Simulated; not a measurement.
# Rh5Sr2B4, PBE: a self-consistent calculation at fixed positions

Program: an electronic-structure code (development build), plane waves with its own PAW datasets. The cell is strained, with displaced atoms. It was generated, and needn't be a real material.

## Input

Lengths are in Å, energies in eV and positions fractional. Keys for the starting density, mixing and convergence are left out.

```yaml
crystal:
  lattice:
    - [-5.427643, -0.164357, 0.12327]
    - [2.584418, -0.05237, 5.966486]
    - [2.862328, 5.24967, -0.177445]
  atoms:
    - { symbol: Rh, position: [0.252814, 0.490765, 0.492519] }
    - { symbol: Rh, position: [0.768658, 0.501266, 0.514684] }
    - { symbol: Rh, position: [0.002076, 0.999666, 0.512398] }
    - { symbol: Rh, position: [0.51357, 0.995654, 0.509335] }
    - { symbol: Rh, position: [0.506432, 0.001508, 0.987231] }
    - { symbol: Sr, position: [0.143855, 0.279342, 0.993606] }
    - { symbol: Sr, position: [0.855606, 0.724592, 0.014592] }
    - { symbol: B, position: [0.478774, 0.262263, 0.680816] }
    - { symbol: B, position: [0.797455, 0.26524, 0.317514] }
    - { symbol: B, position: [0.519985, 0.735036, 0.33944] }
    - { symbol: B, position: [0.226108, 0.735483, 0.672652] }
kpoints:
  mp_grid: { grid: [4, 3, 4], shift: [0.5, 0.0, 0.5] }
magnetization:
  spin_polarized: false
scf:
  occupations: { method: fermi_dirac }
  lower_state_search: "off"
hamiltonian:
  pseudopotentials: { kind: paw }
  xc: pbe
basis:
  ecutwfc: 420
```

## Result

- Free energy: -39731.5475 eV per cell, -3611.9589 eV per atom (its zero depends on the PAW datasets)
- Energy extrapolated to zero smearing: -39731.4776 eV per cell
- Valence electrons: 117
- k-points at the start of the run: 24
- Spin: not polarised

Electrons near each atom are the smooth valence density's integral over a sphere (radii in Å: Rh 1.40, Sr 1.40, B 1.15). The spheres may overlap, only waves up to 11 Å⁻¹ are summed, and the values aren't ionic charges.

| Atom | Electrons |
|---|---|
| Rh 1 | 16.65 |
| Rh 2 | 16.53 |
| Rh 3 | 16.40 |
| Rh 4 | 16.41 |
| Rh 5 | 16.32 |
| Sr 6 | 8.11 |
| Sr 7 | 8.11 |
| B 8 | 2.80 |
| B 9 | 2.79 |
| B 10 | 2.80 |
| B 11 | 2.84 |

Long-wave Fourier components of the smooth valence density, as its integral over the cell times exp(-iG·r), in electrons:

| h k l | d, Å | Re | Im |
|---|---|---|---|
| 0 1 0 | 6.019 | 11.5 | -0.42 |
| 0 0 1 | 5.157 | -32.6 | 3.48 |
| 1 0 -1 | 4.646 | -8.08 | 1.14 |
| 1 -1 -1 | 4.459 | -8.10 | 0.06 |
| 1 0 0 | 4.393 | -7.15 | 1.38 |
| 1 -1 0 | 4.342 | -8.23 | 2.18 |
| 0 1 -1 | 4.002 | 10.5 | -2.49 |
| 0 1 1 | 3.836 | 11.6 | 2.09 |
| 1 1 -1 | 3.201 | -17.7 | 0.85 |
| 1 1 0 | 3.074 | -18.5 | 1.02 |
| 1 -2 0 | 3.023 | -16.4 | 1.38 |
| 1 -2 -1 | 3.022 | -14.5 | -1.31 |
| 0 2 0 | 3.010 | 39.3 | 1.69 |
| 1 0 -2 | 2.936 | -4.62 | 3.57 |

This state isn't known to be the ground state.
